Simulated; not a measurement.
# PtCu3, a composed functional: a self-consistent calculation at fixed positions

Program: an electronic-structure code (development build), plane waves with its own PAW datasets. The cell is a slab in vacuum. It was generated, and needn't be a real material.

## Input

Lengths are in Å, energies in eV and positions fractional. Keys for the starting density, mixing and convergence are left out.

```yaml
crystal:
  lattice:
    - [5.111158, 0.0, 0.0]
    - [2.506295, 4.37154, 0.0]
    - [0.0, 0.0, 17.52663759]
  atoms:
    - { symbol: Pt, position: [0.144031, 0.178852, 0.48497608] }
    - { symbol: Cu, position: [0.644297, 0.170301, 0.50932936] }
    - { symbol: Cu, position: [0.641609, 0.658429, 0.51502392] }
    - { symbol: Cu, position: [0.168435, 0.650523, 0.51173298] }
kpoints:
  mp_grid: { grid: [4, 4, 1], shift: [0.0, 0.0, 0.0] }
magnetization:
  spin_polarized: false
scf:
  occupations: { method: cold, width: 0.1404 }
  lower_state_search: "off"
hamiltonian:
  pseudopotentials: { kind: paw }
  xc:
    exchange: { pbe: { weight: 1.0, kappa: 1.297, mu: 0.1171 } }
    correlation: { pbe: { weight: 1.0, beta: 0.037 } }
efield:
  axis: 3
  dipole_correction: true
basis:
  ecutwfc: 420
```

## Result

- Free energy: -32151.0445 eV per cell, -8037.7611 eV per atom (its zero depends on the PAW datasets)
- Energy extrapolated to zero smearing: -32151.0461 eV per cell
- Valence electrons: 75
- k-points at the start of the run: 10
- Spin: not polarised

Electrons near each atom are the smooth valence density's integral over a sphere (radii in Å: Pt 1.40, Cu 1.40). The spheres may overlap, only waves up to 11 Å⁻¹ are summed, and the values aren't ionic charges.

| Atom | Electrons |
|---|---|
| Pt 1 | 16.91 |
| Cu 2 | 18.46 |
| Cu 3 | 18.45 |
| Cu 4 | 18.48 |

Long-wave Fourier components of the smooth valence density, as its integral over the cell times exp(-iG·r), in electrons:

| h k l | d, Å | Re | Im |
|---|---|---|---|
| 0 0 1 | 17.527 | -73.9 | 2.59 |
| 0 0 2 | 8.763 | 70.9 | -5.10 |
| 0 0 3 | 5.842 | -66.1 | 7.47 |
| 1 0 0 | 4.434 | -3.80 | 0.34 |
| 1 1 0 | 4.391 | 2.14 | 1.84 |
| 0 0 4 | 4.382 | 60.4 | -9.64 |
| 0 1 0 | 4.372 | -4.67 | 0.06 |
| 1 0 1 | 4.299 | 1.93 | -2.19 |
| 1 0 -1 | 4.299 | 5.74 | 1.33 |
| 1 1 1 | 4.259 | -3.84 | -1.00 |
| 1 1 -1 | 4.259 | -0.54 | -2.95 |
| 0 1 1 | 4.242 | 2.09 | -1.76 |
| 0 1 -1 | 4.242 | 7.22 | 1.49 |
| 1 0 2 | 3.957 | -0.26 | 4.08 |

This state isn't known to be the ground state.
